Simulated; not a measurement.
# Tl2O2, PBE: a self-consistent calculation at fixed positions

Program: an electronic-structure code (development build), plane waves with its own PAW datasets. The cell is a known structure type with other elements put in, at an estimated volume. It was generated, and needn't be a real material.

## Input

Lengths are in Å, energies in eV and positions fractional. Keys for the starting density, mixing and convergence are left out.

```yaml
crystal:
  lattice:
    - [0.0, 3.302267, 3.302267]
    - [3.302267, 0.0, 3.302267]
    - [3.302267, 3.302267, 0.0]
  atoms:
    - { symbol: Tl, position: [0.5, 0.5, 0.5] }
    - { symbol: Tl, position: [0.75, 0.75, 0.75] }
    - { symbol: O, position: [0.0, 0.0, 0.0] }
    - { symbol: O, position: [0.25, 0.25, 0.25] }
kpoints:
  mp_grid: { grid: [5, 5, 5], shift: [0.0, 0.0, 0.0] }
magnetization:
  spin_polarized: false
scf:
  occupations: { method: gaussian, width: 0.2181 }
  lower_state_search: "off"
hamiltonian:
  pseudopotentials: { kind: paw }
  xc: pbe
basis:
  ecutwfc: 420
```

## Result

- Free energy: -24016.1455 eV per cell, -6004.0364 eV per atom (its zero depends on the PAW datasets)
- Energy extrapolated to zero smearing: -24016.0840 eV per cell
- Valence electrons: 38
- k-points at the start of the run: 10
- Spin: not polarised

Electrons near each atom are the smooth valence density's integral over a sphere (radii in Å: Tl 1.40, O 0.95). The spheres may overlap, only waves up to 11 Å⁻¹ are summed, and the values aren't ionic charges.

| Atom | Electrons |
|---|---|
| Tl 1 | 11.22 |
| Tl 2 | 11.22 |
| O 3 | 5.28 |
| O 4 | 5.28 |

Long-wave Fourier components of the smooth valence density, as its integral over the cell times exp(-iG·r), in electrons:

| h k l | d, Å | Re | Im |
|---|---|---|---|
| 0 0 1 | 3.813 | -3.45 | 3.45 |
| 0 1 0 | 3.813 | -3.45 | 3.45 |
| 1 0 0 | 3.813 | -3.45 | 3.45 |
| 1 1 1 | 3.813 | -3.45 | -3.45 |
| 0 1 -1 | 2.335 | 17.0 | 0.00 |
| 1 0 -1 | 2.335 | 17.0 | 0.00 |
| 1 1 2 | 2.335 | 17.0 | 0.00 |
| 1 -1 0 | 2.335 | 17.0 | 0.00 |
| 1 2 1 | 2.335 | 17.0 | 0.00 |
| 2 1 1 | 2.335 | 17.0 | 0.00 |
| 0 1 2 | 1.991 | -0.94 | -0.94 |
| 0 2 1 | 1.991 | -0.94 | -0.94 |
| 1 0 2 | 1.991 | -0.94 | -0.94 |
| 1 1 -1 | 1.991 | -0.94 | 0.94 |

This state isn't known to be the ground state.
